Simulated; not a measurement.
# SnSe, PBE: a self-consistent calculation at fixed positions

Program: an electronic-structure code (development build), plane waves with its own PAW datasets. The cell is a known structure type with other elements put in, then strained and with its atoms displaced. It was generated, and needn't be a real material.

## Input

Lengths are in Å, energies in eV and positions fractional. Keys for the starting density, mixing and convergence are left out.

```yaml
crystal:
  lattice:
    - [-0.00218, 2.972404, 2.971297]
    - [2.95287, 0.009631, 2.959486]
    - [2.972611, 2.980334, -0.01011]
  atoms:
    - { symbol: Sn, position: [0.974646, 0.011416, 0.987013] }
    - { symbol: Se, position: [0.524189, 0.481942, 0.519836] }
kpoints:
  mp_grid: { grid: [5, 5, 5], shift: [0.5, 0.0, 0.0] }
magnetization:
  spin_polarized: false
scf:
  occupations: { method: fermi_dirac }
  lower_state_search: "off"
hamiltonian:
  pseudopotentials: { kind: paw }
  xc: pbe
basis:
  ecutwfc: 420
```

## Result

- Free energy: -11494.0968 eV per cell, -5747.0484 eV per atom (its zero depends on the PAW datasets)
- Energy extrapolated to zero smearing: -11494.0952 eV per cell
- Valence electrons: 30
- k-points at the start of the run: 63
- Spin: not polarised

Electrons near each atom are the smooth valence density's integral over a sphere (radii in Å: Sn 1.40, Se 1.40). The spheres may overlap, only waves up to 11 Å⁻¹ are summed, and the values aren't ionic charges.

| Atom | Electrons |
|---|---|
| Sn 1 | 12.09 |
| Se 2 | 15.05 |

Long-wave Fourier components of the smooth valence density, as its integral over the cell times exp(-iG·r), in electrons:

| h k l | d, Å | Re | Im |
|---|---|---|---|
| 0 0 1 | 3.442 | -2.73 | 2.19 |
| 1 0 0 | 3.430 | -2.79 | 3.20 |
| 1 1 1 | 3.427 | -2.76 | 3.41 |
| 0 1 0 | 3.412 | -2.73 | -1.97 |
| 1 0 1 | 2.971 | 18.2 | -1.10 |
| 1 1 0 | 2.970 | 18.8 | 0.27 |
| 0 1 1 | 2.964 | 18.8 | -0.04 |
| 1 0 -1 | 2.106 | 13.7 | 0.21 |
| 1 1 2 | 2.105 | 13.2 | -0.94 |
| 2 1 1 | 2.101 | 13.0 | -0.74 |
| 0 1 -1 | 2.100 | 13.4 | 1.08 |
| 1 -1 0 | 2.092 | 13.2 | -0.87 |
| 1 2 1 | 2.090 | 13.6 | 0.14 |
| 1 0 2 | 1.795 | -2.11 | 4.08 |

This state isn't known to be the ground state.
